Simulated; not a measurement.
# Tm15, PBE: a self-consistent calculation at fixed positions

Program: an electronic-structure code (development build), plane waves with its own PAW datasets. The cell is a slab in vacuum. It was generated, and needn't be a real material.

## Input

Lengths are in Å, energies in eV and positions fractional. Keys for the starting density, mixing and convergence are left out.

```yaml
crystal:
  lattice:
    - [3.213328, 0.0, 0.0]
    - [-1.074168, 2.949889, 0.0]
    - [0.0, 0.0, 49.84758]
  atoms:
    - { symbol: Tm, position: [0.766433, 0.818718, 0.025669] }
    - { symbol: Tm, position: [0.352254, 0.275281, 0.080758] }
    - { symbol: Tm, position: [0.889363, 0.766488, 0.138225] }
    - { symbol: Tm, position: [0.296146, 0.305585, 0.191783] }
    - { symbol: Tm, position: [0.796298, 0.789906, 0.243351] }
    - { symbol: Tm, position: [0.350161, 0.238665, 0.290636] }
    - { symbol: Tm, position: [0.832603, 0.688837, 0.350091] }
    - { symbol: Tm, position: [0.355126, 0.161667, 0.403852] }
    - { symbol: Tm, position: [0.848328, 0.764707, 0.460928] }
    - { symbol: Tm, position: [0.457556, 0.243848, 0.517075] }
    - { symbol: Tm, position: [0.749561, 0.728149, 0.571153] }
    - { symbol: Tm, position: [0.388275, 0.282536, 0.620796] }
    - { symbol: Tm, position: [0.808143, 0.711695, 0.677372] }
    - { symbol: Tm, position: [0.374437, 0.271276, 0.732373] }
    - { symbol: Tm, position: [0.961692, 0.729165, 0.78558] }
kpoints:
  mp_grid: { grid: [6, 6, 1], shift: [0.5, 0.0, 0.0] }
magnetization:
  spin_polarized: false
scf:
  occupations: { method: fermi_dirac }
  lower_state_search: "off"
hamiltonian:
  pseudopotentials: { kind: paw }
  xc: pbe
basis:
  ecutwfc: 420
```

## Result

- Free energy: -193667.2662 eV per cell, -12911.1511 eV per atom (its zero depends on the PAW datasets)
- Energy extrapolated to zero smearing: -193664.8730 eV per cell
- Valence electrons: 345
- k-points at the start of the run: 18
- Spin: not polarised

Electrons near each atom are the smooth valence density's integral over a sphere (radii in Å: Tm 1.40). The spheres may overlap, only waves up to 11 Å⁻¹ are summed, and the values aren't ionic charges.

| Atom | Electrons |
|---|---|
| Tm 1 | 21.00 |
| Tm 2 | 21.02 |
| Tm 3 | 21.03 |
| Tm 4 | 21.10 |
| Tm 5 | 21.18 |
| Tm 6 | 21.11 |
| Tm 7 | 21.03 |
| Tm 8 | 21.06 |
| Tm 9 | 21.01 |
| Tm 10 | 21.03 |
| Tm 11 | 21.09 |
| Tm 12 | 21.09 |
| Tm 13 | 21.05 |
| Tm 14 | 21.06 |
| Tm 15 | 21.03 |

Long-wave Fourier components of the smooth valence density, as its integral over the cell times exp(-iG·r), in electrons:

| h k l | d, Å | Re | Im |
|---|---|---|---|
| 0 0 1 | 49.848 | -61.5 | -42.2 |
| 0 0 2 | 24.924 | -27.6 | -60.0 |
| 0 0 3 | 16.616 | 8.11 | -37.1 |
| 0 0 4 | 12.462 | 22.4 | -18.7 |
| 0 0 5 | 9.970 | 12.1 | -2.35 |
| 0 0 6 | 8.308 | -15.3 | -5.54 |
| 0 0 7 | 7.121 | -7.66 | -14.0 |
| 0 0 8 | 6.231 | 5.99 | -22.1 |
| 0 0 9 | 5.539 | 1.88 | -20.7 |
| 0 0 10 | 4.985 | 7.20 | 6.26 |
| 0 0 11 | 4.532 | 0.41 | 1.63 |
| 0 0 12 | 4.154 | -9.24 | -19.6 |
| 0 0 13 | 3.834 | -1.67 | -10.1 |
| 0 0 14 | 3.561 | 10.7 | -20.4 |

This state isn't known to be the ground state.
